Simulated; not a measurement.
# Ag3Sn3Nb3, a composed functional: a self-consistent calculation at fixed positions

Program: an electronic-structure code (development build), plane waves with its own PAW datasets. The cell is a known structure type with other elements put in, then strained and with its atoms displaced. It was generated, and needn't be a real material.

## Input

Lengths are in Å, energies in eV and positions fractional. Keys for the starting density, mixing and convergence are left out.

```yaml
crystal:
  lattice:
    - [2.245396, 3.894584, -0.002681]
    - [-2.253648, 3.899348, -0.008602]
    - [0.013435, -0.01478, 10.320898]
  atoms:
    - { symbol: Ag, position: [0.342686, 0.345413, 0.195489] }
    - { symbol: Ag, position: [0.392351, 0.291216, 0.824035] }
    - { symbol: Sn, position: [0.422411, 0.232401, 0.5234] }
    - { symbol: Nb, position: [0.990981, 0.954959, 0.343267] }
    - { symbol: Nb, position: [0.014467, 0.90249, 0.675859] }
    - { symbol: Nb, position: [0.978394, 0.923602, 0.006573] }
    - { symbol: Ag, position: [0.591607, 0.671307, 0.532043] }
    - { symbol: Sn, position: [0.66899, 0.706131, 0.154102] }
    - { symbol: Sn, position: [0.673412, 0.689244, 0.882127] }
kpoints:
  mp_grid: { grid: [5, 5, 2], shift: [0.0, 0.5, 0.5] }
magnetization:
  spin_polarized: false
scf:
  occupations: { method: fermi_dirac }
  lower_state_search: "off"
hamiltonian:
  pseudopotentials: { kind: paw }
  xc:
    exchange: { pbe: { weight: 1.0, kappa: 0.582, mu: 0.2195 } }
    correlation: { pbe: { weight: 1.0, beta: 0.0488 } }
basis:
  ecutwfc: 420
```

## Result

- Free energy: -54510.4933 eV per cell, -6056.7215 eV per atom (its zero depends on the PAW datasets)
- Energy extrapolated to zero smearing: -54510.3518 eV per cell
- Valence electrons: 138
- k-points at the start of the run: 25
- Spin: not polarised

Electrons near each atom are the smooth valence density's integral over a sphere (radii in Å: Ag 1.40, Sn 1.40, Nb 1.40). The spheres may overlap, only waves up to 11 Å⁻¹ are summed, and the values aren't ionic charges.

| Atom | Electrons |
|---|---|
| Ag 1 | 18.33 |
| Ag 2 | 18.36 |
| Sn 3 | 12.73 |
| Nb 4 | 11.07 |
| Nb 5 | 11.18 |
| Nb 6 | 11.44 |
| Ag 7 | 18.56 |
| Sn 8 | 12.61 |
| Sn 9 | 12.68 |

Long-wave Fourier components of the smooth valence density, as its integral over the cell times exp(-iG·r), in electrons:

| h k l | d, Å | Re | Im |
|---|---|---|---|
| 0 0 1 | 10.321 | 0.57 | 2.97 |
| 0 0 2 | 5.160 | 0.60 | -5.87 |
| 0 1 0 | 3.900 | -1.35 | 6.88 |
| 1 1 0 | 3.897 | -9.20 | 18.4 |
| 1 0 0 | 3.893 | -24.4 | 0.19 |
| 0 1 -1 | 3.653 | -2.40 | -2.99 |
| 1 1 -1 | 3.649 | -7.77 | 8.88 |
| 0 1 1 | 3.644 | -3.33 | 1.01 |
| 1 0 1 | 3.643 | 4.61 | -4.28 |
| 1 1 1 | 3.642 | -6.50 | 8.74 |
| 1 0 -1 | 3.641 | 8.40 | 6.04 |
| 0 0 3 | 3.440 | -36.4 | 17.9 |
| 0 1 -2 | 3.117 | -3.16 | 12.0 |
| 1 1 -2 | 3.114 | 5.71 | -20.4 |

This state isn't known to be the ground state.
